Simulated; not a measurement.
# Nb2O7K2Cr, r2SCAN: a self-consistent calculation at fixed positions

Program: an electronic-structure code (development build), plane waves with its own PAW datasets. The cell is a slab in vacuum. It was generated, and needn't be a real material.

## Input

Lengths are in Å, energies in eV and positions fractional. Keys for the starting density, mixing and convergence are left out.

```yaml
crystal:
  lattice:
    - [3.891736, 0.0, 0.0]
    - [1.975073, 10.839765, 0.0]
    - [0.0, 0.0, 20.34326462]
  atoms:
    - { symbol: Nb, position: [0.355123, 0.210374, 0.4250829] }
    - { symbol: Nb, position: [0.575892, 0.819995, 0.45983796] }
    - { symbol: O, position: [0.646908, 0.660208, 0.4877097] }
    - { symbol: O, position: [0.302738, 0.378289, 0.41782871] }
    - { symbol: O, position: [0.517839, 0.022339, 0.43681503] }
    - { symbol: O, position: [0.575572, 0.881704, 0.5561371] }
    - { symbol: O, position: [0.065458, 0.834122, 0.45590107] }
    - { symbol: O, position: [0.402248, 0.225187, 0.53268345] }
    - { symbol: O, position: [0.898888, 0.191894, 0.43450625] }
    - { symbol: K, position: [0.139999, 0.669336, 0.58217129] }
    - { symbol: K, position: [0.792235, 0.423493, 0.50285325] }
    - { symbol: Cr, position: [0.000783, 0.037652, 0.53441504] }
kpoints:
  mp_grid: { grid: [5, 2, 1], shift: [0.5, 0.5, 0.0] }
magnetization:
  spin_polarized: false
scf:
  occupations: { method: fermi_dirac }
  lower_state_search: "off"
hamiltonian:
  pseudopotentials: { kind: paw }
  xc: r2scan
efield:
  axis: 3
  dipole_correction: true
basis:
  ecutwfc: 500
```

## Result

- Free energy: -19573.9541 eV per cell, -1631.1628 eV per atom (its zero depends on the PAW datasets)
- Energy extrapolated to zero smearing: -19573.9228 eV per cell
- Valence electrons: 100
- k-points at the start of the run: 5
- Spin: not polarised

Electrons near each atom are the smooth valence density's integral over a sphere (radii in Å: Nb 1.40, O 0.95, K 1.40, Cr 1.40). The spheres may overlap, only waves up to 11 Å⁻¹ are summed, and the values aren't ionic charges.

| Atom | Electrons |
|---|---|
| Nb 1 | 11.98 |
| Nb 2 | 11.86 |
| O 3 | 5.73 |
| O 4 | 5.70 |
| O 5 | 5.64 |
| O 6 | 5.55 |
| O 7 | 5.79 |
| O 8 | 5.48 |
| O 9 | 5.81 |
| K 10 | 7.82 |
| K 11 | 7.88 |
| Cr 12 | 12.37 |

Long-wave Fourier components of the smooth valence density, as its integral over the cell times exp(-iG·r), in electrons:

| h k l | d, Å | Re | Im |
|---|---|---|---|
| 0 0 1 | 20.343 | -93.2 | -8.06 |
| 0 1 0 | 10.840 | 18.5 | -2.88 |
| 0 0 2 | 10.172 | 74.7 | 14.0 |
| 0 1 1 | 9.566 | -25.8 | 0.51 |
| 0 1 -1 | 9.566 | -9.39 | 3.58 |
| 0 1 2 | 7.417 | 28.2 | 2.62 |
| 0 1 -2 | 7.417 | 1.69 | -2.34 |
| 0 0 3 | 6.781 | -49.3 | -16.5 |
| 0 1 3 | 5.749 | -23.8 | -5.33 |
| 0 1 -3 | 5.749 | 2.40 | -0.49 |
| 0 2 0 | 5.420 | -12.8 | 1.53 |
| 0 2 1 | 5.237 | 15.0 | 3.25 |
| 0 2 -1 | 5.237 | 7.43 | -6.91 |
| 0 0 4 | 5.086 | 23.0 | 15.1 |

This state isn't known to be the ground state.
